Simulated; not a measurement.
# HoNiSn, PBE: a self-consistent calculation at fixed positions

Program: an electronic-structure code (development build), plane waves with its own PAW datasets. The cell is a known structure type with other elements put in, then strained and with its atoms displaced. It was generated, and needn't be a real material.

## Input

Lengths are in Å, energies in eV and positions fractional. Keys for the starting density, mixing and convergence are left out.

```yaml
crystal:
  lattice:
    - [0.011727, 3.076955, 3.108982]
    - [3.166917, 0.012307, 3.108401]
    - [3.173689, 3.083147, 0.005535]
  atoms:
    - { symbol: Ho, position: [0.994636, 0.000644, 8.2e-05] }
    - { symbol: Ni, position: [0.497941, 0.50303, 0.493669] }
    - { symbol: Sn, position: [0.261811, 0.239346, 0.250286] }
kpoints:
  mp_grid: { grid: [5, 5, 5], shift: [0.5, 0.0, 0.5] }
magnetization:
  spin_polarized: false
scf:
  occupations: { method: fermi_dirac }
  lower_state_search: "off"
hamiltonian:
  pseudopotentials: { kind: paw }
  xc: pbe
basis:
  ecutwfc: 420
```

## Result

- Free energy: -23180.3232 eV per cell, -7726.7744 eV per atom (its zero depends on the PAW datasets)
- Energy extrapolated to zero smearing: -23179.9902 eV per cell
- Valence electrons: 53
- k-points at the start of the run: 63
- Spin: not polarised

Electrons near each atom are the smooth valence density's integral over a sphere (radii in Å: Ho 1.40, Ni 1.38, Sn 1.40). The spheres may overlap, only waves up to 11 Å⁻¹ are summed, and the values aren't ionic charges.

| Atom | Electrons |
|---|---|
| Ho 1 | 19.28 |
| Ni 2 | 17.58 |
| Sn 3 | 12.70 |

Long-wave Fourier components of the smooth valence density, as its integral over the cell times exp(-iG·r), in electrons:

| h k l | d, Å | Re | Im |
|---|---|---|---|
| 1 1 1 | 3.607 | 0.54 | 9.37 |
| 0 0 1 | 3.599 | 0.43 | -10.0 |
| 1 0 0 | 3.589 | -0.29 | -9.03 |
| 0 1 0 | 3.588 | 1.07 | -9.14 |
| 0 1 1 | 3.164 | 19.5 | -0.34 |
| 1 1 0 | 3.106 | 19.3 | 0.39 |
| 1 0 1 | 3.074 | 19.2 | 1.82 |
| 1 2 1 | 2.218 | 27.8 | 0.77 |
| 1 0 -1 | 2.215 | 27.7 | -0.37 |
| 1 1 2 | 2.211 | 27.7 | 1.07 |
| 1 -1 0 | 2.198 | 27.5 | -0.06 |
| 2 1 1 | 2.187 | 27.4 | 0.69 |
| 0 1 -1 | 2.183 | 27.4 | -0.30 |
| 1 2 2 | 1.904 | -0.87 | -5.09 |

This state isn't known to be the ground state.
